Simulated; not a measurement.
# Ti2Cl2O2, PBE +U: a self-consistent calculation at fixed positions

Program: an electronic-structure code (development build), plane waves with its own PAW datasets. The cell is strained, with displaced atoms. It was generated, and needn't be a real material.

## Input

Lengths are in Å, energies in eV and positions fractional. Keys for the starting density, mixing and convergence are left out.

```yaml
crystal:
  lattice:
    - [3.780688, -0.001856, -0.007916]
    - [-0.001655, 3.352459, -0.009944]
    - [-0.016772, -0.023624, 8.059369]
  atoms:
    - { symbol: Ti, position: [0.023396, 0.490119, 0.148911], spin: 1.0 }
    - { symbol: Ti, position: [0.487444, 0.981785, 0.867937], spin: 1.0 }
    - { symbol: Cl, position: [0.998139, 0.995646, 0.31992] }
    - { symbol: Cl, position: [0.54345, 0.487312, 0.671166] }
    - { symbol: O, position: [0.970473, 0.960038, 0.911227] }
    - { symbol: O, position: [0.493702, 0.476055, 0.050863] }
kpoints:
  mp_grid: { grid: [5, 5, 3], shift: [0.0, 0.0, 0.0] }
magnetization:
  spin_polarized: true
scf:
  occupations: { method: fermi_dirac }
hamiltonian:
  pseudopotentials: { kind: paw }
  xc: pbe
  hubbard:
    projectors: all-electron-ortho-atomic
    sites:
      - { species: Ti, l: d, u_eff: 5.87 }
      - { species: O, l: p, u_eff: 0.0 }
    v: [{ species: [Ti, O], l: [d, p], v: 0.61, r_cut: 2.231 }]
basis:
  ecutwfc: 420
```

## Result

- Free energy: -8293.8321 eV per cell, -1382.3054 eV per atom (its zero depends on the PAW datasets)
- Energy extrapolated to zero smearing: -8293.8321 eV per cell
- Valence electrons: 50
- k-points at the start of the run: 38
- Spin: collinear
- Total spin moment of the cell: about 2.0 μB

Electrons near each atom are the smooth valence density's integral over a sphere (radii in Å: Ti 1.40, Cl 1.28, O 0.95). The spheres may overlap, only waves up to 11 Å⁻¹ are summed, and the values aren't ionic charges. The spin moments are the program's own, from other spheres that don't overlap.

| Atom | Electrons | Spin moment, μB |
|---|---|---|
| Ti 1 | 11.26 | 0.70 |
| Ti 2 | 11.44 | 0.65 |
| Cl 3 | 6.49 | 0.01 |
| Cl 4 | 6.39 | 0.00 |
| O 5 | 5.77 | -0.03 |
| O 6 | 5.75 | -0.03 |

Long-wave Fourier components of the smooth valence density, as its integral over the cell times exp(-iG·r), in electrons:

| h k l | d, Å | Re | Im |
|---|---|---|---|
| 0 0 1 | 8.059 | 18.5 | 0.51 |
| 0 0 2 | 4.030 | -2.56 | 1.54 |
| 1 0 0 | 3.781 | 0.03 | 0.14 |
| 1 0 -1 | 3.428 | 0.92 | 14.3 |
| 1 0 1 | 3.417 | -3.05 | -16.4 |
| 0 1 0 | 3.352 | -0.12 | 0.67 |
| 0 1 -1 | 3.102 | 1.74 | -7.70 |
| 0 1 1 | 3.089 | -1.20 | 9.12 |
| 1 0 -2 | 2.763 | -2.77 | 1.92 |
| 1 0 2 | 2.751 | -3.95 | -1.86 |
| 0 0 3 | 2.686 | -3.67 | 3.14 |
| 0 1 -2 | 2.585 | 2.18 | -22.6 |
| 0 1 2 | 2.570 | -3.03 | 22.6 |
| 1 -1 0 | 2.510 | 0.64 | -0.09 |

This state isn't known to be the ground state.
